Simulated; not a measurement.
# Na12P4, PBE: a self-consistent calculation at fixed positions

Program: an electronic-structure code (development build), plane waves with its own PAW datasets. The cell is a known structure type with other elements put in, at an estimated volume. It was generated, and needn't be a real material.

## Input

Lengths are in Å, energies in eV and positions fractional. Keys for the starting density, mixing and convergence are left out.

```yaml
crystal:
  lattice:
    - [5.78933, 0.0, 0.0]
    - [0.0, 7.149996, 0.0]
    - [0.0, 0.0, 8.631995]
  atoms:
    - { symbol: Na, position: [0.671, 0.075, 0.25] }
    - { symbol: Na, position: [0.329, 0.925, 0.75] }
    - { symbol: Na, position: [0.171, 0.425, 0.75] }
    - { symbol: Na, position: [0.829, 0.575, 0.25] }
    - { symbol: Na, position: [0.142, 0.184, 0.067] }
    - { symbol: Na, position: [0.858, 0.816, 0.567] }
    - { symbol: Na, position: [0.642, 0.316, 0.933] }
    - { symbol: Na, position: [0.358, 0.684, 0.433] }
    - { symbol: Na, position: [0.858, 0.816, 0.933] }
    - { symbol: Na, position: [0.142, 0.184, 0.433] }
    - { symbol: Na, position: [0.358, 0.684, 0.067] }
    - { symbol: Na, position: [0.642, 0.316, 0.567] }
    - { symbol: P, position: [0.0267, 0.995, 0.25] }
    - { symbol: P, position: [0.9733, 0.005, 0.75] }
    - { symbol: P, position: [0.5267, 0.505, 0.75] }
    - { symbol: P, position: [0.4733, 0.495, 0.25] }
kpoints:
  mp_grid: { grid: [3, 3, 2], shift: [0.0, 0.0, 0.0] }
magnetization:
  spin_polarized: false
scf:
  occupations: { method: gaussian, width: 0.075 }
  lower_state_search: "off"
hamiltonian:
  pseudopotentials: { kind: paw }
  xc: pbe
basis:
  ecutwfc: 420
```

## Result

- Free energy: -20851.9543 eV per cell, -1303.2471 eV per atom (its zero depends on the PAW datasets)
- Energy extrapolated to zero smearing: -20851.9501 eV per cell
- Valence electrons: 128
- k-points at the start of the run: 8
- Spin: not polarised

Electrons near each atom are the smooth valence density's integral over a sphere (radii in Å: Na 1.40, P 1.39). The spheres may overlap, only waves up to 11 Å⁻¹ are summed, and the values aren't ionic charges.

| Atom | Electrons |
|---|---|
| Na 1 | 8.62 |
| Na 2 | 8.62 |
| Na 3 | 8.62 |
| Na 4 | 8.62 |
| Na 5 | 8.59 |
| Na 6 | 8.59 |
| Na 7 | 8.59 |
| Na 8 | 8.59 |
| Na 9 | 8.59 |
| Na 10 | 8.59 |
| Na 11 | 8.59 |
| Na 12 | 8.59 |
| P 13 | 4.62 |
| P 14 | 4.62 |
| P 15 | 4.62 |
| P 16 | 4.62 |

Long-wave Fourier components of the smooth valence density, as its integral over the cell times exp(-iG·r), in electrons:

| h k l | d, Å | Re | Im |
|---|---|---|---|
| 1 0 1 | 4.808 | 4.99 | 0.00 |
| 1 0 -1 | 4.808 | -4.99 | 0.00 |
| 1 1 0 | 4.499 | 16.7 | 0.00 |
| 1 -1 0 | 4.499 | 16.7 | 0.00 |
| 0 0 2 | 4.316 | -3.95 | 0.00 |
| 1 1 1 | 3.990 | -7.09 | 0.00 |
| 1 1 -1 | 3.990 | 7.09 | 0.00 |
| 1 -1 1 | 3.990 | 7.09 | 0.00 |
| 1 -1 -1 | 3.990 | -7.09 | 0.00 |
| 0 2 0 | 3.575 | -11.2 | 0.00 |
| 0 2 1 | 3.303 | -38.4 | 0.00 |
| 0 2 -1 | 3.303 | 38.4 | 0.00 |
| 1 1 2 | 3.115 | 12.8 | 0.00 |
| 1 1 -2 | 3.115 | 12.8 | 0.00 |

This state isn't known to be the ground state.
